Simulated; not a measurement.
# V5N8Sb, r2SCAN: a self-consistent calculation at fixed positions

Program: an electronic-structure code (development build), plane waves with its own PAW datasets. The cell is a known structure type with other elements put in, at an estimated volume. It was generated, and needn't be a real material.

## Input

Lengths are in Å, energies in eV and positions fractional. Keys for the starting density, mixing and convergence are left out.

```yaml
crystal:
  lattice:
    - [0.0, 2.817806, 0.0]
    - [7.461624, -1.408903, 0.0]
    - [1.755031, 0.0, -7.023375]
  atoms:
    - { symbol: V, position: [0.5, 0.0, 0.5] }
    - { symbol: "N", position: [0.2583, 0.5166, 0.6582] }
    - { symbol: "N", position: [0.7417, 0.4834, 0.3418] }
    - { symbol: "N", position: [0.5849, 0.1698, 0.6849] }
    - { symbol: "N", position: [0.4151, 0.8302, 0.3151] }
    - { symbol: V, position: [0.149, 0.298, 0.5045] }
    - { symbol: V, position: [0.851, 0.702, 0.4955] }
    - { symbol: Sb, position: [0.0, 0.0, 0.0] }
    - { symbol: "N", position: [0.6595, 0.319, 0.9979] }
    - { symbol: "N", position: [0.3405, 0.681, 0.0021] }
    - { symbol: V, position: [0.79, 0.58, 0.8521] }
    - { symbol: V, position: [0.21, 0.42, 0.1479] }
    - { symbol: "N", position: [0.9278, 0.8556, 0.6822] }
    - { symbol: "N", position: [0.0722, 0.1444, 0.3178] }
kpoints:
  mp_grid: { grid: [6, 3, 3], shift: [0.0, 0.0, 0.0] }
magnetization:
  spin_polarized: false
scf:
  occupations: { method: tetrahedron }
  lower_state_search: "off"
hamiltonian:
  pseudopotentials: { kind: paw }
  xc: r2scan
basis:
  ecutwfc: 500
```

## Result

- Free energy: -24167.8086 eV per cell, -1726.2720 eV per atom (its zero depends on the PAW datasets)
- Valence electrons: 120
- k-points at the start of the run: 28
- Spin: not polarised

Electrons near each atom are the smooth valence density's integral over a sphere (radii in Å: V 1.40, N 1.02, Sb 1.40). The spheres may overlap, only waves up to 11 Å⁻¹ are summed, and the values aren't ionic charges.

| Atom | Electrons |
|---|---|
| V 1 | 13.12 |
| N 2 | 4.87 |
| N 3 | 4.87 |
| N 4 | 4.81 |
| N 5 | 4.81 |
| V 6 | 13.04 |
| V 7 | 13.04 |
| Sb 8 | 12.71 |
| N 9 | 4.81 |
| N 10 | 4.81 |
| V 11 | 13.00 |
| V 12 | 13.00 |
| N 13 | 4.90 |
| N 14 | 4.90 |

Long-wave Fourier components of the smooth valence density, as its integral over the cell times exp(-iG·r), in electrons:

| h k l | d, Å | Re | Im |
|---|---|---|---|
| 0 1 0 | 7.239 | -5.58 | 0.00 |
| 0 0 1 | 7.023 | -11.3 | 0.00 |
| 0 1 1 | 5.791 | -14.7 | 0.00 |
| 0 1 -1 | 4.522 | 0.76 | 0.00 |
| 0 2 0 | 3.619 | 10.5 | 0.00 |
| 0 2 1 | 3.591 | 27.8 | 0.00 |
| 0 0 2 | 3.512 | 26.2 | 0.00 |
| 0 1 2 | 3.511 | 3.58 | 0.00 |
| 0 2 -1 | 2.940 | 2.33 | 0.00 |
| 0 1 -2 | 2.896 | 18.5 | 0.00 |
| 0 2 2 | 2.896 | 10.3 | 0.00 |
| 1 0 0 | 2.766 | 9.82 | 0.00 |
| 1 -1 0 | 2.766 | 9.82 | 0.00 |
| 1 0 1 | 2.615 | -6.08 | 0.00 |

This state isn't known to be the ground state.
